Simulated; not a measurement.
# Cl2Ge2Zr2, a composed functional: a self-consistent calculation at fixed positions

Program: an electronic-structure code (development build), plane waves with its own PAW datasets. The cell is a known structure type with other elements put in, at an estimated volume. It was generated, and needn't be a real material.

## Input

Lengths are in Å, energies in eV and positions fractional. Keys for the starting density, mixing and convergence are left out.

```yaml
crystal:
  lattice:
    - [1.92103, 3.32732, 0.0]
    - [-1.92103, 3.32732, 0.0]
    - [0.0, -2.218213, 9.833571]
  atoms:
    - { symbol: Cl, position: [0.3868, 0.3868, 0.1604] }
    - { symbol: Cl, position: [0.6132, 0.6132, 0.8396] }
    - { symbol: Ge, position: [0.2039, 0.2039, 0.6117] }
    - { symbol: Ge, position: [0.7961, 0.7961, 0.3883] }
    - { symbol: Zr, position: [0.1194, 0.1194, 0.3582] }
    - { symbol: Zr, position: [0.8806, 0.8806, 0.6418] }
kpoints:
  mp_grid: { grid: [4, 4, 1], shift: [0, 0, 0] }
magnetization:
  spin_polarized: false
scf:
  occupations: { method: methfessel_paxton, width: 0.1786 }
hamiltonian:
  pseudopotentials: { kind: paw }
  xc: { preset: r2scan0, exx: 0.167 }
basis:
  ecutwfc: 500
```

## Result

The hybrid ran on the mesh above. Its free energy and density were then corrected to a 5×5×2 mesh, by adding the change that an r2SCAN run showed between the two meshes.

- Free energy: -19157.1867 eV per cell, -3192.8644 eV per atom (its zero depends on the PAW datasets)
- Valence electrons: 66
- k-points at the start of the run: 7
- Spin: not polarised

Electrons near each atom are the smooth valence density's integral over a sphere (radii in Å: Cl 1.28, Ge 1.40, Zr 1.40). The spheres may overlap, only waves up to 11 Å⁻¹ are summed, and the values aren't ionic charges.

| Atom | Electrons |
|---|---|
| Cl 1 | 6.17 |
| Cl 2 | 6.17 |
| Ge 3 | 14.17 |
| Ge 4 | 14.17 |
| Zr 5 | 10.74 |
| Zr 6 | 10.74 |

Long-wave Fourier components of the smooth valence density, as its integral over the cell times exp(-iG·r), in electrons:

| h k l | d, Å | Re | Im |
|---|---|---|---|
| 0 0 1 | 9.834 | -27.3 | 0.00 |
| 0 0 2 | 4.917 | -4.08 | 0.00 |
| 0 1 0 | 3.306 | 9.43 | 0.00 |
| 1 1 -1 | 3.306 | 9.43 | 0.00 |
| 1 0 0 | 3.306 | 9.43 | 0.00 |
| 0 0 3 | 3.278 | 14.3 | 0.00 |
| 0 1 -1 | 3.246 | -15.0 | 0.00 |
| 1 1 0 | 3.246 | -15.0 | 0.00 |
| 1 0 -1 | 3.246 | -15.0 | 0.00 |
| 0 1 1 | 3.033 | -10.8 | 0.00 |
| 1 1 -2 | 3.033 | -10.8 | 0.00 |
| 1 0 1 | 3.033 | -10.8 | 0.00 |
| 0 1 -2 | 2.898 | 15.8 | 0.00 |
| 1 0 -2 | 2.898 | 15.8 | 0.00 |

This state isn't known to be the ground state.
